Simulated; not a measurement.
# Se4As4Nd4, PBE: a self-consistent calculation at fixed positions

Program: an electronic-structure code (development build), plane waves with its own PAW datasets. The cell is a slab in vacuum. It was generated, and needn't be a real material.

## Input

Lengths are in Å, energies in eV and positions fractional. Keys for the starting density, mixing and convergence are left out.

```yaml
crystal:
  lattice:
    - [4.088983, 0.0, 0.0]
    - [1.11545, 18.03183, 0.0]
    - [0.0, 0.0, 12.275045]
  atoms:
    - { symbol: Se, position: [0.745531, 0.180411, 0.094294] }
    - { symbol: Se, position: [0.667377, 0.676803, 0.072193] }
    - { symbol: Se, position: [0.272417, 0.824938, 0.245594] }
    - { symbol: Se, position: [0.206936, 0.313739, 0.259829] }
    - { symbol: As, position: [0.252444, 0.998647, 0.083529] }
    - { symbol: As, position: [0.170916, 0.506773, 0.070398] }
    - { symbol: As, position: [0.715233, 0.002566, 0.231752] }
    - { symbol: As, position: [0.748732, 0.512003, 0.229696] }
    - { symbol: Nd, position: [0.770224, 0.371648, 0.061956] }
    - { symbol: Nd, position: [0.733037, 0.851213, 0.091543] }
    - { symbol: Nd, position: [0.220035, 0.628215, 0.252064] }
    - { symbol: Nd, position: [0.241608, 0.132161, 0.235469] }
kpoints:
  mp_grid: { grid: [5, 1, 1], shift: [0.5, 0.0, 0.0] }
magnetization:
  spin_polarized: false
scf:
  occupations: { method: fermi_dirac }
  lower_state_search: "off"
hamiltonian:
  pseudopotentials: { kind: paw }
  xc: pbe
basis:
  ecutwfc: 420
```

## Result

- Free energy: -70624.9886 eV per cell, -5885.4157 eV per atom (its zero depends on the PAW datasets)
- Energy extrapolated to zero smearing: -70623.7195 eV per cell
- Valence electrons: 180
- k-points at the start of the run: 3
- Spin: not polarised

Electrons near each atom are the smooth valence density's integral over a sphere (radii in Å: Se 1.40, As 1.40, Nd 1.40). The spheres may overlap, only waves up to 11 Å⁻¹ are summed, and the values aren't ionic charges.

| Atom | Electrons |
|---|---|
| Se 1 | 14.96 |
| Se 2 | 14.85 |
| Se 3 | 14.97 |
| Se 4 | 14.77 |
| As 5 | 13.82 |
| As 6 | 13.83 |
| As 7 | 13.87 |
| As 8 | 13.91 |
| Nd 9 | 11.43 |
| Nd 10 | 11.50 |
| Nd 11 | 11.50 |
| Nd 12 | 11.53 |

Long-wave Fourier components of the smooth valence density, as its integral over the cell times exp(-iG·r), in electrons:

| h k l | d, Å | Re | Im |
|---|---|---|---|
| 0 1 0 | 18.032 | -0.86 | 1.89 |
| 0 0 1 | 12.275 | 80.2 | -128 |
| 0 1 1 | 10.147 | -0.98 | -1.16 |
| 0 1 -1 | 10.147 | -2.65 | 5.28 |
| 0 2 0 | 9.016 | 12.2 | -4.62 |
| 0 2 1 | 7.266 | 4.45 | -11.0 |
| 0 2 -1 | 7.266 | 12.9 | 5.12 |
| 0 0 2 | 6.138 | -35.4 | -72.9 |
| 0 3 0 | 6.011 | -2.93 | 5.29 |
| 0 1 2 | 5.810 | -4.94 | -3.71 |
| 0 1 -2 | 5.810 | -8.88 | 5.75 |
| 0 3 1 | 5.398 | 4.23 | 1.96 |
| 0 3 -1 | 5.398 | -9.29 | -5.93 |
| 0 2 2 | 5.074 | -7.19 | -8.35 |

This state isn't known to be the ground state.
